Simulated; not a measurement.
# LuN, a composed functional: a self-consistent calculation at fixed positions

Program: an electronic-structure code (development build), plane waves with its own PAW datasets. The cell is a known structure type with other elements put in, at an estimated volume. It was generated, and needn't be a real material.

## Input

Lengths are in Å, energies in eV and positions fractional. Keys for the starting density, mixing and convergence are left out.

```yaml
crystal:
  lattice:
    - [0.0, 2.413122, 2.413122]
    - [2.413122, 0.0, 2.413122]
    - [2.413122, 2.413122, 0.0]
  atoms:
    - { symbol: Lu, position: [0.0, 0.0, 0.0] }
    - { symbol: "N", position: [0.5, 0.5, 0.5] }
kpoints:
  mp_grid: { grid: [6, 6, 6], shift: [0.0, 0.0, 0.0] }
magnetization:
  spin_polarized: false
scf:
  occupations: { method: tetrahedron }
  lower_state_search: "off"
hamiltonian:
  pseudopotentials: { kind: paw }
  xc:
    exchange: { pbe: { weight: 1.0, kappa: 1.202, mu: 0.1806 } }
    correlation: pbesol
basis:
  ecutwfc: 420
```

## Result

- Free energy: -15085.3190 eV per cell, -7542.6595 eV per atom (its zero depends on the PAW datasets)
- Valence electrons: 30
- k-points at the start of the run: 16
- Spin: not polarised

Electrons near each atom are the smooth valence density's integral over a sphere (radii in Å: Lu 1.40, N 1.02). The spheres may overlap, only waves up to 11 Å⁻¹ are summed, and the values aren't ionic charges.

| Atom | Electrons |
|---|---|
| Lu 1 | 23.03 |
| N 2 | 4.84 |

Long-wave Fourier components of the smooth valence density, as its integral over the cell times exp(-iG·r), in electrons:

| h k l | d, Å | Re | Im |
|---|---|---|---|
| 0 0 1 | 2.786 | 13.2 | 0.00 |
| 0 1 0 | 2.786 | 13.2 | 0.00 |
| 1 0 0 | 2.786 | 13.2 | 0.00 |
| 1 1 1 | 2.786 | 13.2 | 0.00 |
| 0 1 1 | 2.413 | 17.7 | 0.00 |
| 1 0 1 | 2.413 | 17.7 | 0.00 |
| 1 1 0 | 2.413 | 17.7 | 0.00 |
| 0 1 -1 | 1.706 | 11.8 | 0.00 |
| 1 0 -1 | 1.706 | 11.8 | 0.00 |
| 1 1 2 | 1.706 | 11.8 | 0.00 |
| 1 2 1 | 1.706 | 11.8 | 0.00 |
| 1 -1 0 | 1.706 | 11.8 | 0.00 |
| 2 1 1 | 1.706 | 11.8 | 0.00 |
| 0 1 2 | 1.455 | 7.26 | 0.00 |

This state isn't known to be the ground state.
